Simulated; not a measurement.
# Tb10Tl6, a composed functional: a self-consistent calculation at fixed positions

Program: an electronic-structure code (development build), plane waves with its own PAW datasets. The cell matches entry 1527378 of the Crystallography Open Database, at 1.038 times its volume per atom.

## Input

Lengths are in Å, energies in eV and positions fractional. Keys for the starting density, mixing and convergence are left out.

```yaml
crystal:
  lattice:
    - [9.08966215, 0.0, 0.0]
    - [-4.54483108, 7.87188231, 0.0]
    - [0.0, 0.0, 6.67803649]
  atoms:
    - { symbol: Tb, position: [0.3333, 0.6667, 0.0] }
    - { symbol: Tb, position: [0.6666, 0.3333, 0.5] }
    - { symbol: Tb, position: [0.6667, 0.3333, 0.0] }
    - { symbol: Tb, position: [0.3334, 0.6667, 0.5] }
    - { symbol: Tb, position: [0.24, 0.0, 0.25] }
    - { symbol: Tb, position: [0.24, 0.24, 0.75] }
    - { symbol: Tb, position: [0.0, 0.24, 0.25] }
    - { symbol: Tb, position: [0.76, 0.0, 0.75] }
    - { symbol: Tb, position: [0.76, 0.76, 0.25] }
    - { symbol: Tb, position: [0.0, 0.76, 0.75] }
    - { symbol: Tl, position: [0.6, 0.0, 0.25] }
    - { symbol: Tl, position: [0.6, 0.6, 0.75] }
    - { symbol: Tl, position: [0.0, 0.6, 0.25] }
    - { symbol: Tl, position: [0.4, 0.0, 0.75] }
    - { symbol: Tl, position: [0.4, 0.4, 0.25] }
    - { symbol: Tl, position: [0.0, 0.4, 0.75] }
kpoints:
  mp_grid: { grid: [3, 3, 3], shift: [0.0, 0.0, 0.0] }
magnetization:
  spin_polarized: false
scf:
  occupations: { method: fermi_dirac }
  lower_state_search: "off"
hamiltonian:
  pseudopotentials: { kind: paw }
  xc: { exchange: { rpw86: 0.23, pbe: 0.77 }, correlation: pbe }
basis:
  ecutwfc: 420
```

## Result

- Free energy: -168319.7285 eV per cell, -10519.9830 eV per atom (its zero depends on the PAW datasets)
- Energy extrapolated to zero smearing: -168315.6082 eV per cell
- Valence electrons: 268
- k-points at the start of the run: 10
- Spin: not polarised

Electrons near each atom are the smooth valence density's integral over a sphere (radii in Å: Tb 1.40, Tl 1.40). The spheres may overlap, only waves up to 11 Å⁻¹ are summed, and the values aren't ionic charges.

| Atom | Electrons |
|---|---|
| Tb 1 | 16.89 |
| Tb 2 | 16.89 |
| Tb 3 | 16.89 |
| Tb 4 | 16.89 |
| Tb 5 | 16.81 |
| Tb 6 | 16.81 |
| Tb 7 | 16.81 |
| Tb 8 | 16.81 |
| Tb 9 | 16.81 |
| Tb 10 | 16.81 |
| Tl 11 | 11.47 |
| Tl 12 | 11.46 |
| Tl 13 | 11.46 |
| Tl 14 | 11.47 |
| Tl 15 | 11.46 |
| Tl 16 | 11.46 |

Long-wave Fourier components of the smooth valence density, as its integral over the cell times exp(-iG·r), in electrons:

| h k l | d, Å | Re | Im |
|---|---|---|---|
| 0 1 0 | 7.872 | -10.2 | 0.00 |
| 1 0 0 | 7.872 | -10.2 | 0.00 |
| 1 -1 0 | 7.872 | -10.2 | 0.00 |
| 1 1 0 | 4.545 | 8.40 | 0.00 |
| 1 -2 0 | 4.545 | 8.40 | 0.00 |
| 2 -1 0 | 4.545 | 8.40 | 0.00 |
| 0 2 0 | 3.936 | -26.4 | 0.00 |
| 2 0 0 | 3.936 | -26.3 | 0.00 |
| 2 -2 0 | 3.936 | -26.3 | 0.00 |
| 1 1 1 | 3.757 | -14.1 | 0.00 |
| 1 1 -1 | 3.757 | 14.1 | 0.00 |
| 1 -2 1 | 3.757 | -14.1 | 0.00 |
| 1 -2 -1 | 3.757 | 14.1 | 0.00 |
| 2 -1 1 | 3.757 | 14.1 | 0.00 |

This state isn't known to be the ground state.
